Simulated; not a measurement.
# Sn2I8, a composed functional: a self-consistent calculation at fixed positions

Program: an electronic-structure code (development build), plane waves with its own PAW datasets. The cell is a slab in vacuum. It was generated, and needn't be a real material.

## Input

Lengths are in Å, energies in eV and positions fractional. Keys for the starting density, mixing and convergence are left out.

```yaml
crystal:
  lattice:
    - [6.274269, 0.0, 0.0]
    - [0.204271, 5.892576, 0.0]
    - [0.0, 0.0, 26.00923446]
  atoms:
    - { symbol: Sn, position: [0.988405, 0.995718, 0.38333216] }
    - { symbol: Sn, position: [0.971356, 0.97584, 0.61157786] }
    - { symbol: I, position: [0.244111, 0.244283, 0.44363654] }
    - { symbol: I, position: [0.200874, 0.23711, 0.673193] }
    - { symbol: I, position: [0.744561, 0.747757, 0.44710966] }
    - { symbol: I, position: [0.713472, 0.72067, 0.67065153] }
    - { symbol: I, position: [0.247808, 0.730934, 0.32902588] }
    - { symbol: I, position: [0.219302, 0.718384, 0.55457706] }
    - { symbol: I, position: [0.753191, 0.23198, 0.32680701] }
    - { symbol: I, position: [0.729575, 0.211522, 0.5590415] }
kpoints:
  mp_grid: { grid: [3, 3, 1], shift: [0.5, 0.0, 0.0] }
magnetization:
  spin_polarized: false
scf:
  occupations: { method: fermi_dirac }
  lower_state_search: "off"
hamiltonian:
  pseudopotentials: { kind: paw }
  xc:
    exchange: { pbe: { weight: 1.0, kappa: 1.132, mu: 0.2547 } }
    correlation: { pbe: { weight: 1.0, beta: 0.0411 } }
efield:
  axis: 3
  dipole_correction: true
basis:
  ecutwfc: 420
```

## Result

- Free energy: -72663.9940 eV per cell, -7266.3994 eV per atom (its zero depends on the PAW datasets)
- Energy extrapolated to zero smearing: -72663.9932 eV per cell
- Valence electrons: 164
- k-points at the start of the run: 5
- Spin: not polarised

Electrons near each atom are the smooth valence density's integral over a sphere (radii in Å: Sn 1.40, I 1.40). The spheres may overlap, only waves up to 11 Å⁻¹ are summed, and the values aren't ionic charges.

| Atom | Electrons |
|---|---|
| Sn 1 | 12.35 |
| Sn 2 | 12.41 |
| I 3 | 15.10 |
| I 4 | 15.10 |
| I 5 | 15.10 |
| I 6 | 15.09 |
| I 7 | 15.12 |
| I 8 | 15.14 |
| I 9 | 15.18 |
| I 10 | 15.22 |

Long-wave Fourier components of the smooth valence density, as its integral over the cell times exp(-iG·r), in electrons:

| h k l | d, Å | Re | Im |
|---|---|---|---|
| 0 0 1 | 26.009 | -116 | 0.11 |
| 0 0 2 | 13.005 | 17.3 | -0.61 |
| 0 0 3 | 8.670 | 45.5 | 1.35 |
| 0 0 4 | 6.502 | -35.8 | -1.70 |
| 1 0 0 | 6.271 | 26.3 | 3.45 |
| 1 0 1 | 6.096 | -21.0 | -2.08 |
| 1 0 -1 | 6.096 | -17.6 | -2.93 |
| 0 1 0 | 5.893 | 22.7 | 2.10 |
| 0 1 1 | 5.747 | -18.1 | -3.66 |
| 0 1 -1 | 5.747 | -16.8 | -0.88 |
| 1 0 2 | 5.648 | 6.02 | -0.38 |
| 1 0 -2 | 5.648 | -0.26 | 0.93 |
| 0 1 2 | 5.367 | 5.56 | 3.16 |
| 0 1 -2 | 5.367 | 3.12 | 1.08 |

This state isn't known to be the ground state.
